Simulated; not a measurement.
# Ni12Hf4, a composed functional: a self-consistent calculation at fixed positions

Program: an electronic-structure code (development build), plane waves with its own PAW datasets. The cell is a known structure type with other elements put in, then strained and with its atoms displaced. It was generated, and needn't be a real material.

## Input

Lengths are in Å, energies in eV and positions fractional. Keys for the starting density, mixing and convergence are left out.

```yaml
crystal:
  lattice:
    - [2.635654, 4.595103, -0.00087]
    - [-2.631135, 4.592494, -0.009276]
    - [0.013811, -0.009623, 8.643564]
  atoms:
    - { symbol: Ni, position: [0.501915, 0.488448, 0.006419] }
    - { symbol: Ni, position: [0.479802, 0.016313, 0.507069] }
    - { symbol: Ni, position: [0.008687, 0.490396, 0.996376] }
    - { symbol: Ni, position: [0.502518, 0.491427, 0.500439] }
    - { symbol: Ni, position: [0.500141, 0.975277, 0.994132] }
    - { symbol: Ni, position: [0.983921, 0.521835, 0.511711] }
    - { symbol: Ni, position: [0.847684, 0.795613, 0.254762] }
    - { symbol: Ni, position: [0.162576, 0.641912, 0.753351] }
    - { symbol: Ni, position: [0.331253, 0.844516, 0.25104] }
    - { symbol: Ni, position: [0.166979, 0.159976, 0.730546] }
    - { symbol: Ni, position: [0.82532, 0.3463, 0.262745] }
    - { symbol: Ni, position: [0.665044, 0.162892, 0.763143] }
    - { symbol: Hf, position: [0.326435, 0.352762, 0.242014] }
    - { symbol: Hf, position: [0.681798, 0.672322, 0.75114] }
    - { symbol: Hf, position: [0.99333, 0.987367, 0.004085] }
    - { symbol: Hf, position: [0.011543, 0.008148, 0.513103] }
kpoints:
  mp_grid: { grid: [4, 4, 2], shift: [0.0, 0.0, 0.5] }
magnetization:
  spin_polarized: false
scf:
  occupations: { method: fermi_dirac }
  lower_state_search: "off"
hamiltonian:
  pseudopotentials: { kind: paw }
  xc:
    exchange: { pbe: { weight: 1.0, kappa: 1.092, mu: 0.2294 } }
    correlation: pbe
basis:
  ecutwfc: 420
```

## Result

- Free energy: -133133.1369 eV per cell, -8320.8211 eV per atom (its zero depends on the PAW datasets)
- Energy extrapolated to zero smearing: -133133.0935 eV per cell
- Valence electrons: 320
- k-points at the start of the run: 16
- Spin: not polarised

Electrons near each atom are the smooth valence density's integral over a sphere (radii in Å: Ni 1.38, Hf 1.40). The spheres may overlap, only waves up to 11 Å⁻¹ are summed, and the values aren't ionic charges.

| Atom | Electrons |
|---|---|
| Ni 1 | 17.90 |
| Ni 2 | 17.88 |
| Ni 3 | 17.91 |
| Ni 4 | 17.84 |
| Ni 5 | 17.89 |
| Ni 6 | 17.99 |
| Ni 7 | 17.87 |
| Ni 8 | 17.91 |
| Ni 9 | 17.86 |
| Ni 10 | 18.02 |
| Ni 11 | 17.84 |
| Ni 12 | 17.90 |
| Hf 13 | 24.24 |
| Hf 14 | 24.32 |
| Hf 15 | 24.20 |
| Hf 16 | 24.31 |

Long-wave Fourier components of the smooth valence density, as its integral over the cell times exp(-iG·r), in electrons:

| h k l | d, Å | Re | Im |
|---|---|---|---|
| 0 0 1 | 8.643 | -0.83 | 3.72 |
| 1 1 0 | 4.594 | -1.01 | 0.69 |
| 1 0 0 | 4.571 | 9.12 | -1.36 |
| 0 1 0 | 4.567 | -0.73 | 3.21 |
| 0 0 2 | 4.322 | 0.37 | -6.44 |
| 1 1 -1 | 4.060 | -4.59 | 12.6 |
| 1 1 1 | 4.053 | 6.30 | 2.27 |
| 0 1 -1 | 4.045 | 4.71 | -2.63 |
| 1 0 1 | 4.044 | -13.4 | 4.55 |
| 1 0 -1 | 4.038 | 8.07 | -0.28 |
| 0 1 1 | 4.032 | -6.55 | 10.3 |
| 1 1 -2 | 3.151 | 19.7 | -2.89 |
| 0 1 -2 | 3.145 | 19.5 | 0.08 |
| 1 1 2 | 3.144 | 15.1 | -1.51 |

This state isn't known to be the ground state.
